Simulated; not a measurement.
# Pt2Nb6, a composed functional: a self-consistent calculation at fixed positions

Program: an electronic-structure code (development build), plane waves with its own PAW datasets. The cell is disordered. It was generated, and needn't be a real material.

## Input

Lengths are in Å, energies in eV and positions fractional. Keys for the starting density, mixing and convergence are left out.

```yaml
crystal:
  lattice:
    - [5.663358, 0.151092, 0.576613]
    - [0.471964, 4.883146, -0.062428]
    - [0.397653, -0.390323, 4.920894]
  atoms:
    - { symbol: Pt, position: [0.83539, 0.071882, 0.79833] }
    - { symbol: Pt, position: [0.421766, 0.210121, 0.806744] }
    - { symbol: Nb, position: [0.375153, 0.512601, 0.254874] }
    - { symbol: Nb, position: [0.958961, 0.453338, 0.092858] }
    - { symbol: Nb, position: [0.734149, 0.57865, 0.679981] }
    - { symbol: Nb, position: [0.231394, 0.773621, 0.780232] }
    - { symbol: Nb, position: [0.098022, 0.003144, 0.324868] }
    - { symbol: Nb, position: [0.64741, 0.915383, 0.300772] }
kpoints:
  mp_grid: { grid: [3, 4, 4], shift: [0.0, 0.5, 0.5] }
magnetization:
  spin_polarized: false
scf:
  occupations: { method: fermi_dirac }
  lower_state_search: "off"
hamiltonian:
  pseudopotentials: { kind: paw }
  xc: { exchange: pbe, correlation: lda }
basis:
  ecutwfc: 420
```

## Result

- Free energy: -52812.0336 eV per cell, -6601.5042 eV per atom (its zero depends on the PAW datasets)
- Energy extrapolated to zero smearing: -52811.9001 eV per cell
- Valence electrons: 114
- k-points at the start of the run: 24
- Spin: not polarised

Electrons near each atom are the smooth valence density's integral over a sphere (radii in Å: Pt 1.40, Nb 1.40). The spheres may overlap, only waves up to 11 Å⁻¹ are summed, and the values aren't ionic charges.

| Atom | Electrons |
|---|---|
| Pt 1 | 17.73 |
| Pt 2 | 17.50 |
| Nb 3 | 11.70 |
| Nb 4 | 11.83 |
| Nb 5 | 11.64 |
| Nb 6 | 11.80 |
| Nb 7 | 11.74 |
| Nb 8 | 11.65 |

Long-wave Fourier components of the smooth valence density, as the integral over the cell of the density times exp(-iG·r), in electrons:

| h k l | d, Å | Re | Im |
|---|---|---|---|
| 1 0 0 | 5.549 | -0.45 | 3.51 |
| 0 0 1 | 4.845 | 7.53 | 12.7 |
| 0 1 0 | 4.842 | 8.58 | -3.19 |
| 1 0 1 | 4.052 | -2.98 | -6.29 |
| 1 1 0 | 3.928 | 5.66 | 7.95 |
| 0 1 -1 | 3.625 | -13.0 | -16.3 |
| 1 -1 0 | 3.422 | 3.62 | 1.40 |
| 1 0 -1 | 3.347 | 10.0 | 2.02 |
| 0 1 1 | 3.255 | 4.00 | -2.05 |
| 1 1 1 | 3.125 | -9.32 | 10.8 |
| 1 -1 1 | 3.091 | 5.12 | -3.56 |
| 1 1 -1 | 2.982 | 2.97 | -0.06 |
| 2 0 0 | 2.775 | -5.64 | 12.1 |
| 2 0 1 | 2.634 | -10.1 | -1.09 |

This state isn't known to be the ground state.
